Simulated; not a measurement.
# I2Se4Sb2Mn2, PBE: a self-consistent calculation at fixed positions

Program: an electronic-structure code (development build), plane waves with its own PAW datasets. The cell is a crystal's, with a point defect. It was generated, and needn't be a real material.

## Input

Lengths are in Å, energies in eV and positions fractional. Keys for the starting density, mixing and convergence are left out.

```yaml
crystal:
  lattice:
    - [-0.043812, 4.057778, -0.020668]
    - [6.770764, -2.101182, 0.074604]
    - [0.129476, 0.049303, -10.104599]
  atoms:
    - { symbol: I, position: [0.356478, 0.729552, 0.920463], spin: 0.89 }
    - { symbol: I, position: [0.639071, 0.270675, 0.081924], spin: 0.89 }
    - { symbol: Se, position: [0.280508, 0.585056, 0.31576], spin: 0.89 }
    - { symbol: Sb, position: [0.711085, 0.410341, 0.688566], spin: 0.89 }
    - { symbol: Se, position: [0.122674, 0.174993, 0.733681], spin: 0.89 }
    - { symbol: Sb, position: [0.963259, 0.841203, 0.264709], spin: 0.89 }
    - { symbol: Se, position: [0.339944, 0.727908, 0.557361], spin: 0.89 }
    - { symbol: Se, position: [0.673551, 0.285553, 0.453664], spin: 0.89 }
    - { symbol: Mn, position: [0.99197, 0.982193, 0.490955], spin: 0.89 }
    - { symbol: Mn, position: [0.008275, 0.999284, 0.993916], spin: 0.89 }
kpoints:
  mp_grid: { grid: [5, 3, 2], shift: [0.5, 0.5, 0.0] }
magnetization:
  spin_polarized: true
scf:
  occupations: { method: cold, width: 0.0223 }
  lower_state_search: "off"
hamiltonian:
  pseudopotentials: { kind: paw }
  xc: pbe
total_charge: -1
basis:
  ecutwfc: 420
```

## Result

- Free energy: -57660.7876 eV per cell, -5766.0788 eV per atom (its zero depends on the PAW datasets)
- Valence electrons: 159
- Spin: collinear
- Total spin moment of the cell: about 8.8 μB

Electrons near each atom are the smooth valence density's integral over a sphere (radii in Å: I 1.40, Se 1.40, Sb 1.40, Mn 1.40). The spheres may overlap, only waves up to 11 Å⁻¹ are summed, and the values aren't ionic charges. The spin moments are the program's own, from other spheres that don't overlap.

| Atom | Electrons | Spin moment, μB |
|---|---|---|
| I 1 | 15.16 | 0.06 |
| I 2 | 15.15 | 0.07 |
| Se 3 | 14.93 | -0.15 |
| Sb 4 | 13.11 | 0.04 |
| Se 5 | 15.13 | 0.04 |
| Sb 6 | 13.19 | -0.01 |
| Se 7 | 14.95 | -0.12 |
| Se 8 | 15.02 | 0.04 |
| Mn 9 | 14.06 | 3.83 |
| Mn 10 | 13.91 | 4.27 |

Long-wave Fourier components of the smooth valence density, as its integral over the cell times exp(-iG·r), in electrons:

| h k l | d, Å | Re | Im |
|---|---|---|---|
| 0 0 1 | 10.105 | -15.3 | 0.74 |
| 0 1 0 | 6.748 | 8.25 | 0.29 |
| 0 1 1 | 5.621 | 22.2 | -0.30 |
| 0 1 -1 | 5.603 | -3.85 | -2.20 |
| 0 0 2 | 5.053 | 18.9 | 1.82 |
| 0 1 2 | 4.051 | 2.07 | 2.86 |
| 0 1 -2 | 4.038 | 39.5 | 2.48 |
| 1 -1 0 | 3.909 | -0.38 | -3.33 |
| 1 0 0 | 3.862 | 10.0 | -7.97 |
| 1 -1 1 | 3.656 | -0.61 | 3.40 |
| 1 -1 -1 | 3.635 | 9.27 | -4.57 |
| 1 0 1 | 3.620 | 4.86 | -2.54 |
| 1 0 -1 | 3.595 | -7.76 | 1.62 |
| 0 2 0 | 3.374 | -22.7 | 2.43 |

This state isn't known to be the ground state.
